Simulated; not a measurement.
# MgAlSb5, r2SCAN: a self-consistent calculation at fixed positions

Program: an electronic-structure code (development build), plane waves with its own PAW datasets. The cell is a known structure type with other elements put in, at an estimated volume, with no exact symmetry. It was generated, and needn't be a real material.

## Input

Lengths are in Å, energies in eV and positions fractional. Keys for the starting density, mixing and convergence are left out.

```yaml
crystal:
  lattice:
    - [0.0964272, -0.00586363, 4.46818711]
    - [4.72017794, -3.94042016, 2.33806398]
    - [4.43462413, 3.71592544, -2.14025647]
  atoms:
    - { symbol: Mg, position: [0.982514, 0.033726, 0.960513] }
    - { symbol: Al, position: [0.977896, 0.512131, 0.511432] }
    - { symbol: Sb, position: [0.050146, 0.718347, 0.748887] }
    - { symbol: Sb, position: [0.973899, 0.257972, 0.241855] }
    - { symbol: Sb, position: [0.443881, 0.495431, 0.460834] }
    - { symbol: Sb, position: [0.749923, 0.787431, 0.252672] }
    - { symbol: Sb, position: [0.166837, 0.229603, 0.753571] }
kpoints:
  mp_grid: { grid: [5, 3, 3], shift: [0.0, 0.5, 0.0] }
magnetization:
  spin_polarized: false
scf:
  occupations: { method: fermi_dirac }
  lower_state_search: "off"
hamiltonian:
  pseudopotentials: { kind: paw }
  xc: r2scan
basis:
  ecutwfc: 500
```

## Result

- Free energy: -34946.2019 eV per cell, -4992.3146 eV per atom (its zero depends on the PAW datasets)
- Energy extrapolated to zero smearing: -34946.1463 eV per cell
- Valence electrons: 88
- k-points at the start of the run: 23
- Spin: not polarised

Electrons near each atom are the smooth valence density's integral over a sphere (radii in Å: Mg 1.40, Al 1.40, Sb 1.40). The spheres may overlap, only waves up to 11 Å⁻¹ are summed, and the values aren't ionic charges.

| Atom | Electrons |
|---|---|
| Mg 1 | 9.68 |
| Al 2 | 5.02 |
| Sb 3 | 13.56 |
| Sb 4 | 13.38 |
| Sb 5 | 13.60 |
| Sb 6 | 13.48 |
| Sb 7 | 13.62 |

Long-wave Fourier components of the smooth valence density, as its integral over the cell times exp(-iG·r), in electrons:

| h k l | d, Å | Re | Im |
|---|---|---|---|
| 0 1 0 | 6.011 | -4.71 | -2.60 |
| 0 0 1 | 5.727 | -5.06 | -0.72 |
| 0 1 1 | 4.570 | 20.8 | -0.88 |
| 1 1 0 | 4.082 | -0.09 | -0.98 |
| 1 0 -1 | 3.946 | -7.33 | -5.50 |
| 1 1 -1 | 3.857 | 10.4 | -6.70 |
| 1 0 0 | 3.854 | 25.0 | -2.80 |
| 0 1 -1 | 3.822 | 18.7 | -4.14 |
| 1 2 0 | 3.042 | -29.1 | -8.79 |
| 0 2 0 | 3.005 | -17.6 | -3.35 |
| 1 1 1 | 2.964 | -9.49 | -3.33 |
| 1 -1 -1 | 2.928 | -15.8 | 3.36 |
| 0 2 1 | 2.879 | 7.80 | -3.79 |
| 0 0 2 | 2.863 | -20.1 | 6.95 |

This state isn't known to be the ground state.
